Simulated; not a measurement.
# HSiCCa, a composed functional: a self-consistent calculation at fixed positions

Program: an electronic-structure code (development build), plane waves with its own PAW datasets. The cell is a known structure type with other elements put in, at an estimated volume. It was generated, and needn't be a real material.

## Input

Lengths are in Å, energies in eV and positions fractional. Keys for the starting density, mixing and convergence are left out.

```yaml
crystal:
  lattice:
    - [3.808393, 0.0, 0.0]
    - [-1.904196, 3.298168, 0.0]
    - [0.0, 0.0, 4.433676]
  atoms:
    - { symbol: H, position: [0.6667, 0.3333, 0.925] }
    - { symbol: Si, position: [0.3333, 0.6667, 0.4337] }
    - { symbol: C, position: [0.6667, 0.3333, 0.5568] }
    - { symbol: Ca, position: [0.0, 0.0, 0.0] }
kpoints:
  mp_grid: { grid: [3, 3, 2], shift: [0, 0, 0] }
magnetization:
  spin_polarized: false
scf:
  occupations: { method: fermi_dirac }
hamiltonian:
  pseudopotentials: { kind: paw }
  xc: { preset: r2scan0, exx: 0.362 }
basis:
  ecutwfc: 500
```

## Result

The hybrid ran on the mesh above. Its free energy and density were then corrected to a 6×6×4 mesh, by adding the change that an r2SCAN run showed between the two meshes.

- Free energy: -2724.9946 eV per cell, -681.2486 eV per atom (its zero depends on the PAW datasets)
- Valence electrons: 19
- k-points at the start of the run: 8
- Spin: not polarised

Electrons near each atom are the smooth valence density's integral over a sphere (radii in Å: H 0.66, Si 1.40, C 1.06, Ca 1.40). The spheres may overlap, only waves up to 11 Å⁻¹ are summed, and the values aren't ionic charges.

| Atom | Electrons |
|---|---|
| H 1 | 0.64 |
| Si 2 | 3.20 |
| C 3 | 3.40 |
| Ca 4 | 8.50 |

Long-wave Fourier components of the smooth valence density, as its integral over the cell times exp(-iG·r), in electrons:

| h k l | d, Å | Re | Im |
|---|---|---|---|
| 0 0 1 | 4.434 | 3.21 | 0.49 |
| 0 1 0 | 3.298 | 3.66 | -1.68 |
| 1 0 0 | 3.298 | 3.66 | 1.68 |
| 1 -1 0 | 3.298 | 3.66 | -1.68 |
| 0 1 1 | 2.646 | 6.98 | 0.38 |
| 0 1 -1 | 2.646 | 4.79 | 0.89 |
| 1 0 1 | 2.646 | 4.79 | -0.89 |
| 1 0 -1 | 2.646 | 6.98 | -0.38 |
| 1 -1 1 | 2.646 | 6.98 | 0.38 |
| 1 -1 -1 | 2.646 | 4.79 | 0.89 |
| 0 0 2 | 2.217 | 5.56 | -0.50 |
| 1 1 0 | 1.904 | 4.59 | 0.00 |
| 1 -2 0 | 1.904 | 4.59 | 0.00 |
| 2 -1 0 | 1.904 | 4.59 | 0.00 |

This state isn't known to be the ground state.
